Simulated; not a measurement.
# S8Rb8Mn4, a composed functional +U: a self-consistent calculation at fixed positions

Program: an electronic-structure code (development build), plane waves with its own PAW datasets. The cell is a slab in vacuum. It was generated, and needn't be a real material.

## Input

Lengths are in Å, energies in eV and positions fractional. Keys for the starting density, mixing and convergence are left out.

```yaml
crystal:
  lattice:
    - [7.015154, 0.0, 0.0]
    - [3.551603, 7.37656, 0.0]
    - [0.0, 0.0, 27.24645508]
  atoms:
    - { symbol: S, position: [0.245433, 0.842407, 0.31196719] }
    - { symbol: S, position: [0.101362, 0.224207, 0.52998545] }
    - { symbol: S, position: [0.527156, 0.557017, 0.48252365] }
    - { symbol: S, position: [0.368781, 0.892947, 0.68803281] }
    - { symbol: S, position: [0.032852, 0.343472, 0.36758916] }
    - { symbol: S, position: [0.861488, 0.751935, 0.58244973] }
    - { symbol: S, position: [0.781772, 0.037763, 0.41039407] }
    - { symbol: S, position: [0.667785, 0.398162, 0.62567651] }
    - { symbol: Rb, position: [0.061814, 0.573887, 0.46291917] }
    - { symbol: Rb, position: [0.871591, 0.991661, 0.67365092] }
    - { symbol: Rb, position: [0.781302, 0.75687, 0.33198002] }
    - { symbol: Rb, position: [0.676344, 0.097417, 0.52077691] }
    - { symbol: Rb, position: [0.357329, 0.934722, 0.4249951] }
    - { symbol: Rb, position: [0.273797, 0.301845, 0.62680791] }
    - { symbol: Rb, position: [0.45248, 0.422591, 0.35995511] }
    - { symbol: Rb, position: [0.293786, 0.778583, 0.57371421] }
    - { symbol: Mn, position: [0.949861, 0.04581, 0.33414821], spin: 4.5 }
    - { symbol: Mn, position: [0.776188, 0.436395, 0.55318299], spin: 4.5 }
    - { symbol: Mn, position: [0.899331, 0.260027, 0.44065996], spin: -4.5 }
    - { symbol: Mn, position: [0.71289, 0.627831, 0.66101632], spin: -4.5 }
kpoints:
  mp_grid: { grid: [3, 3, 1], shift: [0.0, 0.0, 0.0] }
magnetization:
  spin_polarized: true
scf:
  occupations: { method: cold, width: 0.1787 }
hamiltonian:
  pseudopotentials: { kind: paw }
  xc: { exchange: b88, correlation: pbe }
  hubbard:
    sites: [{ species: Mn, l: d, u_eff: 6.6 }]
    projectors: all-electron-ortho-atomic
efield:
  axis: 3
  dipole_correction: true
basis:
  ecutwfc: 420
```

## Result

- Free energy: -49115.8667 eV per cell, -2455.7933 eV per atom (its zero depends on the PAW datasets)
- Energy extrapolated to zero smearing: -49115.8819 eV per cell
- Valence electrons: 180
- k-points at the start of the run: 5
- Spin: collinear
- Total spin moment of the cell: about 0.1 μB

Electrons near each atom are the smooth valence density's integral over a sphere (radii in Å: S 1.32, Rb 1.40, Mn 1.40). The spheres may overlap, only waves up to 11 Å⁻¹ are summed, and the values aren't ionic charges. The spin moments are the program's own, from other spheres that don't overlap.

| Atom | Electrons | Spin moment, μB |
|---|---|---|
| S 1 | 5.42 | -0.02 |
| S 2 | 5.38 | 0.02 |
| S 3 | 5.30 | 0.01 |
| S 4 | 5.19 | 0.14 |
| S 5 | 5.31 | 0.02 |
| S 6 | 5.26 | 0.02 |
| S 7 | 5.41 | -0.01 |
| S 8 | 5.57 | 0.01 |
| Rb 9 | 7.49 | 0.00 |
| Rb 10 | 7.47 | 0.00 |
| Rb 11 | 7.48 | 0.01 |
| Rb 12 | 7.50 | 0.00 |
| Rb 13 | 7.48 | 0.00 |
| Rb 14 | 7.47 | 0.00 |
| Rb 15 | 7.47 | 0.00 |
| Rb 16 | 7.50 | 0.00 |
| Mn 17 | 14.14 | 4.03 |
| Mn 18 | 14.24 | 4.12 |
| Mn 19 | 13.85 | -4.41 |
| Mn 20 | 13.86 | -4.26 |

Long-wave Fourier components of the smooth valence density, as its integral over the cell times exp(-iG·r), in electrons:

| h k l | d, Å | Re | Im |
|---|---|---|---|
| 0 0 1 | 27.247 | -132 | -1.94 |
| 0 0 2 | 13.623 | 31.3 | 1.59 |
| 0 0 3 | 9.082 | 36.4 | 0.99 |
| 0 1 0 | 7.377 | -2.23 | -5.13 |
| 0 1 1 | 7.120 | -0.63 | -3.71 |
| 0 1 -1 | 7.120 | 17.8 | 26.7 |
| 0 0 4 | 6.812 | -32.8 | -3.33 |
| 0 1 2 | 6.487 | -4.62 | -0.24 |
| 0 1 -2 | 6.487 | -31.1 | -41.2 |
| 1 1 0 | 6.350 | 19.5 | -30.6 |
| 1 0 0 | 6.321 | 20.5 | 33.3 |
| 1 1 1 | 6.184 | -4.31 | 8.66 |
| 1 1 -1 | 6.184 | -22.9 | 38.6 |
| 1 0 1 | 6.157 | -24.2 | -42.1 |

This state isn't known to be the ground state.
